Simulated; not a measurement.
# Nd2O2Se, a composed functional: a self-consistent calculation at fixed positions

Program: an electronic-structure code (development build), plane waves with its own PAW datasets. The cell is a known structure type with other elements put in, at an estimated volume. It was generated, and needn't be a real material.

## Input

Lengths are in Å, energies in eV and positions fractional. Keys for the starting density, mixing and convergence are left out.

```yaml
crystal:
  lattice:
    - [0.0, 3.910126, 0.0]
    - [3.910126, 0.0, 0.0]
    - [1.955063, 1.955063, -6.217414]
  atoms:
    - { symbol: Nd, position: [0.346, 0.346, 0.308] }
    - { symbol: Nd, position: [0.654, 0.654, 0.692] }
    - { symbol: O, position: [0.75, 0.25, 0.5] }
    - { symbol: O, position: [0.25, 0.75, 0.5] }
    - { symbol: Se, position: [0.0, 0.0, 0.0] }
kpoints:
  mp_grid: { grid: [5, 5, 3], shift: [0.0, 0.0, 0.0] }
magnetization:
  spin_polarized: false
scf:
  occupations: { method: fermi_dirac }
  lower_state_search: standard
hamiltonian:
  pseudopotentials: { kind: paw }
  xc: { exchange: r2scan, correlation: pbe }
basis:
  ecutwfc: 500
```

## Result

- Free energy: -21308.9146 eV per cell, -4261.7829 eV per atom (its zero depends on the PAW datasets)
- Energy extrapolated to zero smearing: -21308.5859 eV per cell
- Valence electrons: 56
- k-points at the start of the run: 24
- Spin: not polarised

Electrons near each atom are the smooth valence density's integral over a sphere (radii in Å: Nd 1.40, O 0.95, Se 1.40). The spheres may overlap, only waves up to 11 Å⁻¹ are summed, and the values aren't ionic charges.

| Atom | Electrons |
|---|---|
| Nd 1 | 11.56 |
| Nd 2 | 11.56 |
| O 3 | 5.79 |
| O 4 | 5.79 |
| Se 5 | 15.07 |

Long-wave Fourier components of the smooth valence density, as its integral over the cell times exp(-iG·r), in electrons:

| h k l | d, Å | Re | Im |
|---|---|---|---|
| 0 0 1 | 6.217 | -4.90 | 0.00 |
| 0 1 0 | 3.730 | 3.11 | 0.00 |
| 0 1 1 | 3.730 | 3.15 | 0.00 |
| 1 0 0 | 3.730 | 3.11 | 0.00 |
| 1 0 1 | 3.730 | 3.15 | 0.00 |
| 0 0 2 | 3.109 | 10.3 | 0.00 |
| 0 1 2 | 2.844 | 22.4 | 0.00 |
| 0 1 -1 | 2.844 | 22.4 | 0.00 |
| 1 0 2 | 2.844 | 22.4 | 0.00 |
| 1 0 -1 | 2.844 | 22.4 | 0.00 |
| 1 1 1 | 2.765 | 13.4 | 0.00 |
| 1 -1 0 | 2.765 | 13.4 | 0.00 |
| 1 1 0 | 2.526 | 14.0 | 0.00 |
| 1 -1 1 | 2.526 | 14.0 | 0.00 |

This state isn't known to be the ground state.
